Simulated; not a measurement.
# Cd4V12, PBE: a self-consistent calculation at fixed positions

Program: an electronic-structure code (development build), plane waves with its own PAW datasets. The cell is a slab in vacuum. It was generated, and needn't be a real material.

## Input

Lengths are in Å, energies in eV and positions fractional. Keys for the starting density, mixing and convergence are left out.

```yaml
crystal:
  lattice:
    - [4.985429, 0.0, 0.0]
    - [0.240057, -4.846229, 0.0]
    - [0.0, 0.0, 34.08189192]
  atoms:
    - { symbol: Cd, position: [0.997767, 0.945933, 0.31579479] }
    - { symbol: Cd, position: [0.021259, 0.887473, 0.47331713] }
    - { symbol: Cd, position: [0.937678, 0.927886, 0.61295312] }
    - { symbol: Cd, position: [0.005489, 0.910702, 0.7506007] }
    - { symbol: V, position: [0.003142, 0.521356, 0.2493993], spin: 2.0 }
    - { symbol: V, position: [0.910445, 0.539043, 0.3869239], spin: 2.0 }
    - { symbol: V, position: [0.96163, 0.395931, 0.53247692], spin: 2.0 }
    - { symbol: V, position: [0.993961, 0.4375, 0.67311659], spin: 2.0 }
    - { symbol: V, position: [0.527488, 0.041219, 0.2588391], spin: 2.0 }
    - { symbol: V, position: [0.508351, 0.967149, 0.39440271], spin: 2.0 }
    - { symbol: V, position: [0.534722, 0.911943, 0.5322584], spin: 2.0 }
    - { symbol: V, position: [0.525238, 0.969426, 0.67375985], spin: 2.0 }
    - { symbol: V, position: [0.506734, 0.459439, 0.31548546], spin: 2.0 }
    - { symbol: V, position: [0.424561, 0.446696, 0.47404647], spin: 2.0 }
    - { symbol: V, position: [0.508153, 0.383306, 0.59428448], spin: 2.0 }
    - { symbol: V, position: [0.453348, 0.390934, 0.74565235], spin: 2.0 }
kpoints:
  mp_grid: { grid: [4, 4, 1], shift: [0.0, 0.0, 0.0] }
magnetization:
  spin_polarized: true
scf:
  occupations: { method: methfessel_paxton, width: 0.2066 }
hamiltonian:
  pseudopotentials: { kind: paw }
  xc: pbe
efield:
  axis: 3
  dipole_correction: true
basis:
  ecutwfc: 420
```

## Result

- Free energy: -67937.6074 eV per cell, -4246.1005 eV per atom (its zero depends on the PAW datasets)
- Energy extrapolated to zero smearing: -67937.6065 eV per cell
- Valence electrons: 236
- k-points at the start of the run: 10
- Spin: collinear

Electrons near each atom are the smooth valence density's integral over a sphere (radii in Å: Cd 1.40, V 1.40). The spheres may overlap, only waves up to 11 Å⁻¹ are summed, and the values aren't ionic charges. The spin moments are the program's own, from other spheres that don't overlap.

| Atom | Electrons | Spin moment, μB |
|---|---|---|
| Cd 1 | 18.60 | 0.00 |
| Cd 2 | 18.63 | 0.01 |
| Cd 3 | 18.62 | -0.01 |
| Cd 4 | 18.56 | 0.04 |
| V 5 | 11.56 | -3.00 |
| V 6 | 11.55 | -2.83 |
| V 7 | 11.57 | 2.70 |
| V 8 | 11.54 | -2.92 |
| V 9 | 11.61 | 2.81 |
| V 10 | 11.52 | -2.87 |
| V 11 | 11.60 | -2.72 |
| V 12 | 11.55 | 2.83 |
| V 13 | 11.57 | 2.62 |
| V 14 | 11.58 | 2.69 |
| V 15 | 11.54 | 2.76 |
| V 16 | 11.55 | 3.21 |

Long-wave Fourier components of the smooth valence density, as its integral over the cell times exp(-iG·r), in electrons:

| h k l | d, Å | Re | Im |
|---|---|---|---|
| 0 0 1 | 34.082 | -130 | 3.44 |
| 0 0 2 | 17.041 | -27.6 | -2.15 |
| 0 0 3 | 11.361 | 33.8 | 6.06 |
| 0 0 4 | 8.521 | 36.2 | -13.0 |
| 0 0 5 | 6.816 | -28.7 | 3.12 |
| 0 0 6 | 5.680 | -13.0 | 19.3 |
| 1 0 0 | 4.979 | 23.9 | 12.0 |
| 1 0 1 | 4.927 | -8.68 | -4.56 |
| 1 0 -1 | 4.927 | -11.7 | -13.9 |
| 0 0 7 | 4.869 | -6.97 | -21.3 |
| 0 1 0 | 4.846 | 22.8 | 13.4 |
| 0 1 1 | 4.798 | -6.86 | -2.56 |
| 0 1 -1 | 4.798 | -16.1 | -16.9 |
| 1 0 2 | 4.779 | -1.56 | -0.27 |

This state isn't known to be the ground state.
